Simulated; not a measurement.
# Hg2Ni2, LDA +U: a self-consistent calculation at fixed positions

Program: an electronic-structure code (development build), plane waves with its own PAW datasets. The cell is a known structure type with other elements put in, at an estimated volume. It was generated, and needn't be a real material.

## Input

Lengths are in Å, energies in eV and positions fractional. Keys for the starting density, mixing and convergence are left out.

```yaml
crystal:
  lattice:
    - [0.0, 3.05708317, 3.05708317]
    - [6.11416634, 0.0, 6.11416634]
    - [3.05708317, 3.05708317, 0.0]
  atoms:
    - { symbol: Hg, position: [0.25, 0.125, 0.25] }
    - { symbol: Hg, position: [0.25, 0.625, 0.25] }
    - { symbol: Ni, position: [0.0, 0.0, 0.0], spin: 2.0 }
    - { symbol: Ni, position: [0.0, 0.5, 0.0], spin: -2.0 }
  symmetry: { detect: false, time_reversal: true }
kpoints:
  mp_grid: { grid: [5, 3, 5], shift: [0.5, 0.0, 0.5] }
magnetization:
  spin_polarized: true
scf:
  occupations: { method: fermi_dirac }
  lower_state_search: "off"
hamiltonian:
  pseudopotentials: { kind: paw }
  xc: lda
  hubbard:
    projectors: all-electron-ortho-atomic
    sites: [{ species: Ni, l: d, u_eff: 2.74 }]
basis:
  ecutwfc: 420
```

## Result

- Free energy: -38584.6198 eV per cell, -9646.1549 eV per atom (its zero depends on the PAW datasets)
- Energy extrapolated to zero smearing: -38584.5762 eV per cell
- Valence electrons: 76
- k-points at the start of the run: 38
- Spin: collinear
- Total spin moment of the cell: about 0.0 μB

Electrons near each atom are the smooth valence density's integral over a sphere (radii in Å: Hg 1.40, Ni 1.38). The spheres may overlap, only waves up to 11 Å⁻¹ are summed, and the values aren't ionic charges. The spin moments are the program's own, from other spheres that don't overlap.

| Atom | Electrons | Spin moment, μB |
|---|---|---|
| Hg 1 | 18.59 | 0.00 |
| Hg 2 | 18.59 | 0.00 |
| Ni 3 | 17.16 | 0.92 |
| Ni 4 | 17.16 | -0.92 |

Long-wave Fourier components of the smooth valence density, as its integral over the cell times exp(-iG·r), in electrons:

| h k l | d, Å | Re | Im |
|---|---|---|---|
| 0 0 1 | 3.530 | 29.0 | -28.1 |
| 0 2 0 | 3.530 | 29.1 | -28.0 |
| 1 0 0 | 3.530 | 29.0 | -28.1 |
| 1 2 1 | 3.530 | 29.0 | 28.1 |
| 0 2 1 | 3.057 | 2.06 | 0.04 |
| 1 0 1 | 3.057 | 2.07 | -0.05 |
| 1 2 0 | 3.057 | 2.06 | 0.04 |
| 0 2 -1 | 2.162 | 40.0 | -0.01 |
| 1 0 -1 | 2.162 | 39.7 | 0.00 |
| 1 2 2 | 2.162 | 39.7 | 0.00 |
| 1 4 1 | 2.162 | 40.0 | -0.01 |
| 1 -2 0 | 2.162 | 40.0 | 0.01 |
| 2 2 1 | 2.162 | 39.7 | 0.00 |
| 0 2 2 | 1.843 | 19.5 | 13.5 |

This state isn't known to be the ground state.
